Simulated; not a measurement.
# K2CdSe2O6, PBE: a self-consistent calculation at fixed positions

Program: an electronic-structure code (development build), plane waves with its own PAW datasets. The cell is a slab in vacuum. It was generated, and needn't be a real material.

## Input

Lengths are in Å, energies in eV and positions fractional. Keys for the starting density, mixing and convergence are left out.

```yaml
crystal:
  lattice:
    - [5.843245, 0.0, 0.0]
    - [-2.924574, -4.751963, 0.0]
    - [0.0, 0.0, 18.11273]
  atoms:
    - { symbol: K, position: [0.375069, 0.732077, 0.169115] }
    - { symbol: K, position: [0.032755, 0.008118, 0.223927] }
    - { symbol: Cd, position: [0.049176, 0.025378, 0.011953] }
    - { symbol: Se, position: [0.671265, 0.322769, 0.325718] }
    - { symbol: Se, position: [0.650693, 0.305385, 0.06747] }
    - { symbol: O, position: [0.520335, 0.465435, 0.2806] }
    - { symbol: O, position: [0.98392, 0.46322, 0.277258] }
    - { symbol: O, position: [0.529492, 0.012384, 0.278737] }
    - { symbol: O, position: [0.838051, 0.150197, 0.10738] }
    - { symbol: O, position: [0.864313, 0.626775, 0.107218] }
    - { symbol: O, position: [0.379862, 0.156632, 0.099443] }
kpoints:
  mp_grid: { grid: [4, 4, 1], shift: [0.5, 0.0, 0.0] }
magnetization:
  spin_polarized: false
scf:
  occupations: { method: fermi_dirac }
  lower_state_search: "off"
hamiltonian:
  pseudopotentials: { kind: paw }
  xc: pbe
basis:
  ecutwfc: 420
```

## Result

- Free energy: -25665.9154 eV per cell, -2333.2650 eV per atom (its zero depends on the PAW datasets)
- Energy extrapolated to zero smearing: -25665.7823 eV per cell
- Valence electrons: 106
- k-points at the start of the run: 8
- Spin: not polarised

Electrons near each atom are the smooth valence density's integral over a sphere (radii in Å: K 1.40, Cd 1.40, Se 1.40, O 0.95). The spheres may overlap, only waves up to 11 Å⁻¹ are summed, and the values aren't ionic charges.

| Atom | Electrons |
|---|---|
| K 1 | 7.88 |
| K 2 | 7.84 |
| Cd 3 | 18.52 |
| Se 4 | 16.60 |
| Se 5 | 17.50 |
| O 6 | 5.69 |
| O 7 | 5.55 |
| O 8 | 5.67 |
| O 9 | 5.58 |
| O 10 | 5.68 |
| O 11 | 6.11 |

Long-wave Fourier components of the smooth valence density, as its integral over the cell times exp(-iG·r), in electrons:

| h k l | d, Å | Re | Im |
|---|---|---|---|
| 0 0 1 | 18.113 | 43.4 | -67.0 |
| 0 0 2 | 9.056 | -4.39 | -22.3 |
| 0 0 3 | 6.038 | 26.6 | -9.44 |
| 1 -1 0 | 4.979 | -2.58 | -26.3 |
| 1 0 0 | 4.976 | 1.00 | 18.5 |
| 1 -1 1 | 4.801 | -1.78 | 2.17 |
| 1 -1 -1 | 4.801 | 26.9 | -21.5 |
| 1 0 1 | 4.798 | 27.7 | 9.04 |
| 1 0 -1 | 4.798 | -0.73 | -8.32 |
| 0 1 0 | 4.752 | 9.32 | -28.2 |
| 0 1 1 | 4.596 | 2.77 | -5.27 |
| 0 1 -1 | 4.596 | 34.2 | -12.3 |
| 0 0 4 | 4.528 | 10.3 | -38.3 |
| 1 -1 2 | 4.363 | 15.6 | -9.14 |

This state isn't known to be the ground state.
